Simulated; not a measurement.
# S4Sn4, PBE: a self-consistent calculation at fixed positions

Program: an electronic-structure code (development build), plane waves with its own PAW datasets. The cell is a known structure type with other elements put in, at an estimated volume. It was generated, and needn't be a real material.

## Input

Lengths are in Å, energies in eV and positions fractional. Keys for the starting density, mixing and convergence are left out.

```yaml
crystal:
  lattice:
    - [11.02404, 0.0, 0.0]
    - [0.0, 4.058631, 0.0]
    - [0.0, 0.0, 4.303933]
  atoms:
    - { symbol: S, position: [0.8555, 0.25, 0.4828] }
    - { symbol: S, position: [0.6445, 0.75, 0.9828] }
    - { symbol: S, position: [0.3555, 0.25, 0.0172] }
    - { symbol: S, position: [0.1445, 0.75, 0.5172] }
    - { symbol: Sn, position: [0.1187, 0.25, 0.0988] }
    - { symbol: Sn, position: [0.3813, 0.75, 0.5988] }
    - { symbol: Sn, position: [0.6187, 0.25, 0.4012] }
    - { symbol: Sn, position: [0.8813, 0.75, 0.9012] }
kpoints:
  mp_grid: { grid: [2, 5, 4], shift: [0.5, 0.5, 0.5] }
magnetization:
  spin_polarized: false
scf:
  occupations: { method: fermi_dirac, width: 0.094 }
  lower_state_search: "off"
hamiltonian:
  pseudopotentials: { kind: paw }
  xc: pbe
basis:
  ecutwfc: 420
```

## Result

- Free energy: -27708.6613 eV per cell, -3463.5827 eV per atom (its zero depends on the PAW datasets)
- Energy extrapolated to zero smearing: -27708.6613 eV per cell
- Valence electrons: 80
- k-points at the start of the run: 6
- Spin: not polarised

Electrons near each atom are the smooth valence density's integral over a sphere (radii in Å: S 1.32, Sn 1.40). The spheres may overlap, only waves up to 11 Å⁻¹ are summed, and the values aren't ionic charges.

| Atom | Electrons |
|---|---|
| S 1 | 5.27 |
| S 2 | 5.27 |
| S 3 | 5.27 |
| S 4 | 5.27 |
| Sn 5 | 12.06 |
| Sn 6 | 12.06 |
| Sn 7 | 12.06 |
| Sn 8 | 12.06 |

Long-wave Fourier components of the smooth valence density, as its integral over the cell times exp(-iG·r), in electrons:

| h k l | d, Å | Re | Im |
|---|---|---|---|
| 2 0 0 | 5.512 | -0.84 | 0.00 |
| 1 0 1 | 4.009 | 14.5 | 0.00 |
| 1 0 -1 | 4.009 | 14.5 | 0.00 |
| 2 0 1 | 3.392 | -19.3 | 0.00 |
| 2 0 -1 | 3.392 | 19.3 | 0.00 |
| 2 1 0 | 3.268 | -22.9 | 0.00 |
| 2 -1 0 | 3.268 | 22.9 | 0.00 |
| 0 1 1 | 2.953 | -19.6 | 0.00 |
| 0 1 -1 | 2.953 | 19.6 | 0.00 |
| 1 1 1 | 2.852 | -24.7 | 0.00 |
| 1 1 -1 | 2.852 | -24.7 | 0.00 |
| 1 -1 1 | 2.852 | 24.7 | 0.00 |
| 1 -1 -1 | 2.852 | 24.7 | 0.00 |
| 3 0 1 | 2.795 | -6.73 | 0.00 |

This state isn't known to be the ground state.
